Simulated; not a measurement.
# In3, a composed functional: a self-consistent calculation at fixed positions

Program: an electronic-structure code (development build), plane waves with its own PAW datasets. The system is an isolated atom, molecule or cluster in a periodic box.

## Input

Lengths are in Å, energies in eV and positions fractional. Keys for the starting density, mixing and convergence are left out.

```yaml
crystal:
  lattice:
    - [12.248358, 0.0, 0.0]
    - [0.0, 11.139087, 0.0]
    - [0.0, 0.0, 10.64376]
  atoms:
    - { symbol: In, position: [0.468753332, 0.625062986, 0.392385388] }
    - { symbol: In, position: [0.340980887, 0.374937014, 0.420777373] }
    - { symbol: In, position: [0.659019113, 0.612575199, 0.607614612] }
kpoints:
  mp_grid: { grid: [1, 1, 1], shift: [0.0, 0.0, 0.0] }
magnetization:
  spin_polarized: true
scf:
  occupations: { method: fermi_dirac }
hamiltonian:
  pseudopotentials: { kind: paw }
  xc: { exchange: r2scan, correlation: pbe }
basis:
  ecutwfc: 500
```

## Result

- Free energy: -16829.0183 eV per cell, -5609.6728 eV per atom (its zero depends on the PAW datasets)
- Energy extrapolated to zero smearing: -16829.0118 eV per cell
- Valence electrons: 39
- k-points at the start of the run: 1
- Spin: collinear
- Total spin moment of the cell: about 3.0 μB

Electrons near each atom are the smooth valence density's integral over a sphere (radii in Å: In 1.40). The spheres may overlap, only waves up to 11 Å⁻¹ are summed, and the values aren't ionic charges. The spin moments are the program's own, from other spheres that don't overlap.

| Atom | Electrons | Spin moment, μB |
|---|---|---|
| In 1 | 11.27 | 0.39 |
| In 2 | 11.22 | 0.26 |
| In 3 | 11.21 | 0.27 |

Long-wave Fourier components of the smooth valence density, as its integral over the cell times exp(-iG·r), in electrons:

| h k l | d, Å | Re | Im |
|---|---|---|---|
| 1 0 0 | 12.248 | -25.8 | -2.48 |
| 0 1 0 | 11.139 | -26.9 | 8.14 |
| 0 0 1 | 10.644 | -30.0 | -5.98 |
| 1 1 0 | 8.241 | 5.91 | -6.87 |
| 1 -1 0 | 8.241 | 29.5 | 9.05 |
| 1 0 1 | 8.034 | 7.38 | 9.27 |
| 1 0 -1 | 8.034 | 32.0 | -3.58 |
| 0 1 1 | 7.695 | 17.2 | -1.57 |
| 0 1 -1 | 7.695 | 24.2 | -8.77 |
| 1 1 1 | 6.516 | 4.05 | -1.76 |
| 1 1 -1 | 6.516 | -12.4 | 9.76 |
| 1 -1 1 | 6.516 | -14.0 | -9.46 |
| 1 -1 -1 | 6.516 | -32.0 | -4.48 |
| 2 0 0 | 6.124 | 1.19 | 4.31 |

This state isn't known to be the ground state.
